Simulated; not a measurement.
# BrI2NAs6, a composed functional: a self-consistent calculation at fixed positions

Program: an electronic-structure code (development build), plane waves with its own PAW datasets. The cell is a known structure type with other elements put in, then strained and with its atoms displaced. It was generated, and needn't be a real material.

## Input

Lengths are in Å, energies in eV and positions fractional. Keys for the starting density, mixing and convergence are left out.

```yaml
crystal:
  lattice:
    - [0.000513, 4.879334, 4.879239]
    - [4.879784, 0.000161, 4.879591]
    - [4.87879, 4.878692, 0.001155]
  atoms:
    - { symbol: Br, position: [0.002431, 0.005772, 0.001273] }
    - { symbol: I, position: [0.758153, 0.713742, 0.769263] }
    - { symbol: I, position: [0.272809, 0.257636, 0.242966] }
    - { symbol: "N", position: [0.490947, 0.493086, 0.507399] }
    - { symbol: As, position: [0.673402, 0.321059, 0.697702] }
    - { symbol: As, position: [0.679656, 0.325437, 0.315264] }
    - { symbol: As, position: [0.304106, 0.678302, 0.327089] }
    - { symbol: As, position: [0.32879, 0.702944, 0.674449] }
    - { symbol: As, position: [0.673378, 0.690541, 0.330692] }
    - { symbol: As, position: [0.33005, 0.285587, 0.68493] }
kpoints:
  mp_grid: { grid: [3, 3, 3], shift: [0.0, 0.0, 0.0] }
magnetization:
  spin_polarized: false
scf:
  occupations: { method: fermi_dirac, width: 0.1283 }
  lower_state_search: "off"
hamiltonian:
  pseudopotentials: { kind: paw }
  xc: { exchange: r2scan, correlation: pbe }
basis:
  ecutwfc: 500
```

## Result

- Free energy: -47403.0553 eV per cell, -4740.3055 eV per atom (its zero depends on the PAW datasets)
- Energy extrapolated to zero smearing: -47402.8694 eV per cell
- Valence electrons: 136
- k-points at the start of the run: 14
- Spin: not polarised

Electrons near each atom are the smooth valence density's integral over a sphere (radii in Å: Br 1.40, I 1.40, N 1.02, As 1.40). The spheres may overlap, only waves up to 11 Å⁻¹ are summed, and the values aren't ionic charges.

| Atom | Electrons |
|---|---|
| Br 1 | 6.07 |
| I 2 | 15.03 |
| I 3 | 15.03 |
| N 4 | 5.97 |
| As 5 | 14.43 |
| As 6 | 14.59 |
| As 7 | 14.46 |
| As 8 | 14.39 |
| As 9 | 14.44 |
| As 10 | 14.42 |

Long-wave Fourier components of the smooth valence density, as its integral over the cell times exp(-iG·r), in electrons:

| h k l | d, Å | Re | Im |
|---|---|---|---|
| 1 1 1 | 5.634 | -23.1 | -0.01 |
| 0 1 0 | 5.634 | -31.6 | -0.47 |
| 1 0 0 | 5.634 | -34.8 | -0.48 |
| 0 0 1 | 5.633 | -29.6 | 1.08 |
| 0 1 1 | 4.879 | 14.7 | -1.91 |
| 1 0 1 | 4.879 | 14.9 | 2.38 |
| 1 1 0 | 4.879 | 14.4 | -1.83 |
| 1 2 1 | 3.450 | 17.3 | 2.02 |
| 2 1 1 | 3.450 | 20.6 | -6.47 |
| 1 -1 0 | 3.450 | 22.1 | -7.75 |
| 1 1 2 | 3.450 | 20.6 | -0.78 |
| 0 1 -1 | 3.450 | 20.7 | -2.64 |
| 1 0 -1 | 3.449 | 25.2 | 2.51 |
| 0 2 1 | 2.942 | 9.66 | -2.09 |

This state isn't known to be the ground state.
